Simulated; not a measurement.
# Tm2Co4, PBE: a self-consistent calculation at fixed positions

Program: an electronic-structure code (development build), plane waves with its own PAW datasets. The cell matches entry 1524487 of the Crystallography Open Database, at 1.029 times its volume per atom.

## Input

Lengths are in Å, energies in eV and positions fractional. Keys for the starting density, mixing and convergence are left out.

```yaml
crystal:
  lattice:
    - [0.0, 3.60115655, 3.60115655]
    - [3.60115655, 0.0, 3.60115655]
    - [3.60115655, 3.60115655, 0.0]
  atoms:
    - { symbol: Tm, position: [0.0, 0.0, 0.0], spin: 2.0 }
    - { symbol: Tm, position: [0.25, 0.25, 0.25], spin: 2.0 }
    - { symbol: Co, position: [0.625, 0.625, 0.625], spin: 3.0 }
    - { symbol: Co, position: [0.125, 0.625, 0.625], spin: 3.0 }
    - { symbol: Co, position: [0.625, 0.625, 0.125], spin: 3.0 }
    - { symbol: Co, position: [0.625, 0.125, 0.625], spin: 3.0 }
kpoints:
  mp_grid: { grid: [4, 4, 4], shift: [0.0, 0.0, 0.0] }
magnetization:
  spin_polarized: true
scf:
  occupations: { method: fermi_dirac, width: 0.0421 }
hamiltonian:
  pseudopotentials: { kind: paw }
  xc: pbe
basis:
  ecutwfc: 420
```

## Result

- Free energy: -46328.6025 eV per cell, -7721.4338 eV per atom (its zero depends on the PAW datasets)
- Energy extrapolated to zero smearing: -46328.5412 eV per cell
- Valence electrons: 114
- k-points at the start of the run: 36 (the crystal's symmetry wasn't imposed)
- Spin: collinear
- Total spin moment of the cell: about 7.8 μB

Electrons near each atom are the smooth valence density's integral over a sphere (radii in Å: Tm 1.40, Co 1.39). The spheres may overlap, only waves up to 11 Å⁻¹ are summed, and the values aren't ionic charges. The spin moments are the program's own, from other spheres that don't overlap.

| Atom | Electrons | Spin moment, μB |
|---|---|---|
| Tm 1 | 21.02 | 1.32 |
| Tm 2 | 21.02 | 1.32 |
| Co 3 | 16.68 | 1.45 |
| Co 4 | 16.68 | 1.45 |
| Co 5 | 16.68 | 1.45 |
| Co 6 | 16.68 | 1.45 |

Long-wave Fourier components of the smooth valence density, as its integral over the cell times exp(-iG·r), in electrons:

| h k l | d, Å | Re | Im |
|---|---|---|---|
| 0 0 1 | 4.158 | -1.96 | 1.96 |
| 0 1 0 | 4.158 | -1.96 | 1.96 |
| 1 0 0 | 4.158 | -1.96 | 1.96 |
| 1 1 1 | 4.158 | -1.96 | -1.96 |
| 0 1 -1 | 2.546 | 28.2 | 0.00 |
| 1 0 -1 | 2.546 | 28.2 | 0.00 |
| 1 1 2 | 2.546 | 28.2 | 0.00 |
| 1 2 1 | 2.546 | 28.2 | 0.00 |
| 1 -1 0 | 2.546 | 28.2 | 0.00 |
| 2 1 1 | 2.546 | 28.2 | 0.00 |
| 0 1 2 | 2.172 | 26.9 | 26.9 |
| 0 2 1 | 2.172 | 26.9 | 26.9 |
| 1 0 2 | 2.172 | 26.9 | 26.9 |
| 1 1 -1 | 2.172 | 26.9 | -26.9 |

This state isn't known to be the ground state. An open f shell has many self-consistent states, and a run often ends in a higher one.
